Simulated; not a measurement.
# DyTe, LDA: a self-consistent calculation at fixed positions

Program: an electronic-structure code (development build), plane waves with its own PAW datasets. The cell matches entry 9008626 of the Crystallography Open Database, at 1.014 times its volume per atom.

## Input

Lengths are in Å, energies in eV and positions fractional. Keys for the starting density, mixing and convergence are left out.

```yaml
crystal:
  lattice:
    - [0.0, 3.060377, 3.060377]
    - [3.060377, 0.0, 3.060377]
    - [3.060377, 3.060377, 0.0]
  atoms:
    - { symbol: Dy, position: [0.0, 0.0, 0.0] }
    - { symbol: Te, position: [0.5, 0.5, 0.5] }
kpoints:
  mp_grid: { grid: [5, 5, 5], shift: [0.0, 0.0, 0.0] }
magnetization:
  spin_polarized: false
scf:
  occupations: { method: gaussian, width: 0.1668 }
  lower_state_search: "off"
hamiltonian:
  pseudopotentials: { kind: paw }
  xc: lda
basis:
  ecutwfc: 420
```

## Result

- Free energy: -17217.6946 eV per cell, -8608.8473 eV per atom (its zero depends on the PAW datasets)
- Energy extrapolated to zero smearing: -17217.4524 eV per cell
- Valence electrons: 36
- k-points at the start of the run: 10
- Spin: not polarised

Electrons near each atom are the smooth valence density's integral over a sphere (radii in Å: Dy 1.40, Te 1.40). The spheres may overlap, only waves up to 11 Å⁻¹ are summed, and the values aren't ionic charges.

| Atom | Electrons |
|---|---|
| Dy 1 | 17.94 |
| Te 2 | 14.33 |

Long-wave Fourier components of the smooth valence density, as its integral over the cell times exp(-iG·r), in electrons:

| h k l | d, Å | Re | Im |
|---|---|---|---|
| 0 0 1 | 3.534 | 3.33 | 0.00 |
| 0 1 0 | 3.534 | 3.33 | 0.00 |
| 1 0 0 | 3.534 | 3.33 | 0.00 |
| 1 1 1 | 3.534 | 3.33 | 0.00 |
| 0 1 1 | 3.060 | 22.5 | 0.00 |
| 1 0 1 | 3.060 | 22.5 | 0.00 |
| 1 1 0 | 3.060 | 22.5 | 0.00 |
| 0 1 -1 | 2.164 | 16.2 | 0.00 |
| 1 0 -1 | 2.164 | 16.2 | 0.00 |
| 1 1 2 | 2.164 | 16.2 | 0.00 |
| 1 2 1 | 2.164 | 16.2 | 0.00 |
| 1 -1 0 | 2.164 | 16.2 | 0.00 |
| 2 1 1 | 2.164 | 16.2 | 0.00 |
| 0 1 2 | 1.845 | 2.57 | 0.00 |

This state isn't known to be the ground state.
